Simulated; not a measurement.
# Bi4AuS7, r2SCAN: a self-consistent calculation at fixed positions

Program: an electronic-structure code (development build), plane waves with its own PAW datasets. The cell is a known structure type with other elements put in, at an estimated volume. It was generated, and needn't be a real material.

## Input

Lengths are in Å, energies in eV and positions fractional. Keys for the starting density, mixing and convergence are left out.

```yaml
crystal:
  lattice:
    - [0.0, 3.988636, 0.0]
    - [6.41413, -1.994318, 0.0]
    - [2.95113, 0.0, -11.51058]
  atoms:
    - { symbol: Bi, position: [0.12117, 0.24234, 0.07517] }
    - { symbol: Bi, position: [0.87883, 0.75766, 0.92483] }
    - { symbol: Bi, position: [0.32044, 0.64088, 0.33851] }
    - { symbol: Bi, position: [0.67956, 0.35912, 0.66149] }
    - { symbol: Au, position: [0.0, 0.0, 0.5] }
    - { symbol: S, position: [0.9703, 0.9406, 0.3067] }
    - { symbol: S, position: [0.0297, 0.0594, 0.6933] }
    - { symbol: S, position: [0.2552, 0.5104, 0.8564] }
    - { symbol: S, position: [0.7448, 0.4896, 0.1436] }
    - { symbol: S, position: [0.3536, 0.7072, 0.5475] }
    - { symbol: S, position: [0.6464, 0.2928, 0.4525] }
    - { symbol: S, position: [0.5, 0.0, 0.0] }
kpoints:
  mp_grid: { grid: [5, 3, 2], shift: [0.5, 0.5, 0.0] }
magnetization:
  spin_polarized: false
scf:
  occupations: { method: gaussian, width: 0.055 }
  lower_state_search: "off"
hamiltonian:
  pseudopotentials: { kind: paw }
  xc: r2scan
basis:
  ecutwfc: 500
```

## Result

- Free energy: -69152.0300 eV per cell, -5762.6692 eV per atom (its zero depends on the PAW datasets)
- Energy extrapolated to zero smearing: -69152.0278 eV per cell
- Valence electrons: 121
- k-points at the start of the run: 16
- Spin: not polarised

Electrons near each atom are the smooth valence density's integral over a sphere (radii in Å: Bi 1.40, Au 1.40, S 1.32). The spheres may overlap, only waves up to 11 Å⁻¹ are summed, and the values aren't ionic charges.

| Atom | Electrons |
|---|---|
| Bi 1 | 12.63 |
| Bi 2 | 12.63 |
| Bi 3 | 12.62 |
| Bi 4 | 12.62 |
| Au 5 | 17.85 |
| S 6 | 5.33 |
| S 7 | 5.33 |
| S 8 | 5.26 |
| S 9 | 5.26 |
| S 10 | 5.25 |
| S 11 | 5.25 |
| S 12 | 5.31 |

Long-wave Fourier components of the smooth valence density, as its integral over the cell times exp(-iG·r), in electrons:

| h k l | d, Å | Re | Im |
|---|---|---|---|
| 0 0 1 | 11.511 | -10.1 | 0.00 |
| 0 1 0 | 6.213 | 3.82 | 0.00 |
| 0 1 1 | 6.142 | -4.11 | 0.00 |
| 0 0 2 | 5.755 | 23.2 | 0.00 |
| 0 1 -1 | 4.975 | -13.4 | 0.00 |
| 0 1 2 | 4.868 | -10.7 | 0.00 |
| 0 0 3 | 3.837 | 7.11 | 0.00 |
| 1 0 0 | 3.798 | 18.3 | 0.00 |
| 1 -1 0 | 3.798 | 18.3 | 0.00 |
| 0 1 -2 | 3.780 | 45.4 | 0.00 |
| 0 1 3 | 3.701 | -32.5 | 0.00 |
| 1 0 1 | 3.691 | -11.3 | 0.00 |
| 1 -1 -1 | 3.691 | -11.3 | 0.00 |
| 1 0 -1 | 3.528 | 12.4 | 0.00 |

This state isn't known to be the ground state.
